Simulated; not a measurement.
# Na2Sc2Te4, PBE: a self-consistent calculation at fixed positions

Program: an electronic-structure code (development build), plane waves with its own PAW datasets. The cell is strained, with displaced atoms. It was generated, and needn't be a real material.

## Input

Lengths are in Å, energies in eV and positions fractional. Keys for the starting density, mixing and convergence are left out.

```yaml
crystal:
  lattice:
    - [6.58151, 3.666665, 0.108462]
    - [-2.212884, 3.699656, -0.014978]
    - [2.303652, 1.254852, 7.521393]
  atoms:
    - { symbol: Na, position: [0.008881, 0.96742, 0.004878] }
    - { symbol: Na, position: [0.494609, 0.47961, 0.008347] }
    - { symbol: Sc, position: [0.984369, 0.484472, 0.487297] }
    - { symbol: Sc, position: [0.501662, 0.009282, 0.486746] }
    - { symbol: Te, position: [0.252224, 0.541525, 0.73403] }
    - { symbol: Te, position: [0.720596, 0.034693, 0.699935] }
    - { symbol: Te, position: [0.257914, 0.964919, 0.272122] }
    - { symbol: Te, position: [0.757909, 0.498743, 0.26505] }
kpoints:
  mp_grid: { grid: [3, 4, 3], shift: [0.5, 0.5, 0.5] }
magnetization:
  spin_polarized: false
scf:
  occupations: { method: methfessel_paxton, width: 0.0767 }
  lower_state_search: "off"
hamiltonian:
  pseudopotentials: { kind: paw }
  xc: pbe
basis:
  ecutwfc: 420
```

## Result

- Free energy: -35173.2699 eV per cell, -4396.6587 eV per atom (its zero depends on the PAW datasets)
- Energy extrapolated to zero smearing: -35173.2699 eV per cell
- Valence electrons: 104
- k-points at the start of the run: 18
- Spin: not polarised

Electrons near each atom are the smooth valence density's integral over a sphere (radii in Å: Na 1.40, Sc 1.40, Te 1.40). The spheres may overlap, only waves up to 11 Å⁻¹ are summed, and the values aren't ionic charges.

| Atom | Electrons |
|---|---|
| Na 1 | 8.24 |
| Na 2 | 8.22 |
| Sc 3 | 9.32 |
| Sc 4 | 9.40 |
| Te 5 | 14.16 |
| Te 6 | 14.23 |
| Te 7 | 14.20 |
| Te 8 | 14.22 |

Long-wave Fourier components of the smooth valence density, as its integral over the cell times exp(-iG·r), in electrons:

| h k l | d, Å | Re | Im |
|---|---|---|---|
| 0 0 1 | 7.483 | -12.1 | -2.82 |
| 1 0 0 | 7.075 | -2.91 | 0.00 |
| 1 0 1 | 6.338 | 1.90 | -6.44 |
| 1 0 -1 | 4.438 | -0.06 | -1.42 |
| 0 1 0 | 4.309 | -0.23 | 2.39 |
| 1 0 2 | 3.906 | 6.98 | 3.57 |
| 0 1 -1 | 3.744 | -4.57 | 1.72 |
| 0 0 2 | 3.741 | -13.0 | -2.47 |
| 2 0 1 | 3.730 | 12.6 | -1.34 |
| 1 -1 0 | 3.725 | -11.3 | -3.71 |
| 0 1 1 | 3.724 | -1.21 | 1.92 |
| 1 1 0 | 3.637 | 4.58 | 1.05 |
| 1 -1 1 | 3.613 | -11.2 | -6.49 |
| 2 0 0 | 3.538 | -14.2 | -0.50 |

This state isn't known to be the ground state.
